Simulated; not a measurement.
# O4HfNaTl2, r2SCAN: a self-consistent calculation at fixed positions

Program: an electronic-structure code (development build), plane waves with its own PAW datasets. The cell is a crystal's, with a point defect. It was generated, and needn't be a real material.

## Input

Lengths are in Å, energies in eV and positions fractional. Keys for the starting density, mixing and convergence are left out.

```yaml
crystal:
  lattice:
    - [4.979473, 2.853695, 0.001315]
    - [-1.669512, 2.870474, 0.005663]
    - [1.656255, 0.959906, 5.460893]
  atoms:
    - { symbol: O, position: [0.271946, 0.515531, 0.744527] }
    - { symbol: O, position: [0.75137, 0.996638, 0.75156] }
    - { symbol: O, position: [0.243687, 0.990682, 0.243457] }
    - { symbol: O, position: [0.75311, 0.527747, 0.234807] }
    - { symbol: Hf, position: [0.995682, 0.488071, 0.493109] }
    - { symbol: Na, position: [0.492923, 0.020052, 0.501152] }
    - { symbol: Tl, position: [0.997891, 0.033692, 0.999025] }
    - { symbol: Tl, position: [0.492629, 0.485581, 0.000676] }
kpoints:
  mp_grid: { grid: [4, 5, 4], shift: [0.5, 0.5, 0.0] }
magnetization:
  spin_polarized: false
scf:
  occupations: { method: fermi_dirac }
  lower_state_search: "off"
hamiltonian:
  pseudopotentials: { kind: paw }
  xc: r2scan
basis:
  ecutwfc: 500
```

## Result

- Free energy: -42411.7022 eV per cell, -5301.4628 eV per atom (its zero depends on the PAW datasets)
- Energy extrapolated to zero smearing: -42411.6404 eV per cell
- Valence electrons: 85
- k-points at the start of the run: 40
- Spin: not polarised

Electrons near each atom are the smooth valence density's integral over a sphere (radii in Å: O 0.95, Hf 1.40, Na 1.40, Tl 1.40). The spheres may overlap, only waves up to 11 Å⁻¹ are summed, and the values aren't ionic charges.

| Atom | Electrons |
|---|---|
| O 1 | 5.65 |
| O 2 | 5.68 |
| O 3 | 5.70 |
| O 4 | 5.66 |
| Hf 5 | 23.78 |
| Na 6 | 8.59 |
| Tl 7 | 11.42 |
| Tl 8 | 11.46 |

Long-wave Fourier components of the smooth valence density, as its integral over the cell times exp(-iG·r), in electrons:

| h k l | d, Å | Re | Im |
|---|---|---|---|
| 0 0 1 | 5.460 | -8.89 | -0.84 |
| 1 0 0 | 5.415 | 13.9 | -0.06 |
| 1 0 1 | 4.701 | -13.6 | -1.92 |
| 1 0 -1 | 3.333 | -11.4 | 1.70 |
| 0 1 0 | 3.321 | -11.5 | -2.87 |
| 1 0 2 | 2.846 | 10.5 | 1.70 |
| 0 1 1 | 2.841 | 10.4 | 0.94 |
| 1 -1 0 | 2.840 | -9.24 | 0.91 |
| 0 1 -1 | 2.833 | 9.47 | -0.66 |
| 2 0 1 | 2.827 | -12.1 | -1.34 |
| 1 1 0 | 2.822 | -9.61 | -1.56 |
| 0 0 2 | 2.730 | 18.4 | -0.01 |
| 1 -1 1 | 2.716 | 18.0 | 1.13 |
| 1 1 1 | 2.708 | 17.9 | 2.07 |

This state isn't known to be the ground state.
